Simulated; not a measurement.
# Cl8SbI3, r2SCAN: a self-consistent calculation at fixed positions

Program: an electronic-structure code (development build), plane waves with its own PAW datasets. The cell matches entry 7222890 of the Crystallography Open Database, at 1.050 times its volume per atom.

## Input

Lengths are in Å, energies in eV and positions fractional. Keys for the starting density, mixing and convergence are left out.

```yaml
crystal:
  lattice:
    - [7.141496, 0.0, 0.0]
    - [1.04914, 7.087642, 0.0]
    - [0.979514, 0.080673, 7.786029]
  atoms:
    - { symbol: Cl, position: [0.50023, 0.24321, 0.91687] }
    - { symbol: Cl, position: [0.49977, 0.75679, 0.08313] }
    - { symbol: Cl, position: [0.83411, 0.22296, 0.49312] }
    - { symbol: Cl, position: [0.16589, 0.77704, 0.50688] }
    - { symbol: Cl, position: [0.71984, 0.70372, 0.43366] }
    - { symbol: Cl, position: [0.28016, 0.29628, 0.56634] }
    - { symbol: Sb, position: [0.0, 0.5, 0.5] }
    - { symbol: I, position: [0.0, 0.0, 0.0] }
    - { symbol: I, position: [0.65577, 0.2333, 0.16952] }
    - { symbol: I, position: [0.34423, 0.7667, 0.83048] }
    - { symbol: Cl, position: [0.10925, 0.46646, 0.20112] }
    - { symbol: Cl, position: [0.89075, 0.53354, 0.79888] }
kpoints:
  mp_grid: { grid: [3, 3, 3], shift: [0.5, 0.5, 0.0] }
magnetization:
  spin_polarized: false
scf:
  occupations: { method: fermi_dirac }
  lower_state_search: "off"
hamiltonian:
  pseudopotentials: { kind: paw }
  xc: r2scan
basis:
  ecutwfc: 500
```

## Result

- Free energy: -37757.7458 eV per cell, -3146.4788 eV per atom (its zero depends on the PAW datasets)
- Energy extrapolated to zero smearing: -37757.7452 eV per cell
- Valence electrons: 122
- k-points at the start of the run: 14
- Spin: not polarised

Electrons near each atom are the smooth valence density's integral over a sphere (radii in Å: Cl 1.28, Sb 1.40, I 1.40). The spheres may overlap, only waves up to 11 Å⁻¹ are summed, and the values aren't ionic charges.

| Atom | Electrons |
|---|---|
| Cl 1 | 6.14 |
| Cl 2 | 6.14 |
| Cl 3 | 6.17 |
| Cl 4 | 6.17 |
| Cl 5 | 6.20 |
| Cl 6 | 6.20 |
| Sb 7 | 13.08 |
| I 8 | 14.95 |
| I 9 | 14.91 |
| I 10 | 14.91 |
| Cl 11 | 6.20 |
| Cl 12 | 6.20 |

Long-wave Fourier components of the smooth valence density, as the integral over the cell of the density times exp(-iG·r), in electrons:

| h k l | d, Å | Re | Im |
|---|---|---|---|
| 0 0 1 | 7.786 | 7.59 | 0.00 |
| 0 1 0 | 7.087 | -7.81 | 0.00 |
| 1 0 0 | 7.012 | 12.7 | 0.00 |
| 1 0 1 | 5.559 | 1.89 | 0.00 |
| 1 1 0 | 5.388 | 13.4 | 0.00 |
| 0 1 1 | 5.268 | 8.66 | 0.00 |
| 0 1 -1 | 5.214 | 42.2 | 0.00 |
| 1 0 -1 | 4.920 | -33.2 | 0.00 |
| 1 -1 0 | 4.660 | -25.7 | 0.00 |
| 1 1 1 | 4.657 | 41.9 | 0.00 |
| 1 1 -1 | 4.234 | 17.0 | 0.00 |
| 1 -1 1 | 4.136 | 10.5 | 0.00 |
| 0 0 2 | 3.893 | 22.0 | 0.00 |
| 1 -1 -1 | 3.874 | 7.27 | 0.00 |

This state isn't known to be the ground state.
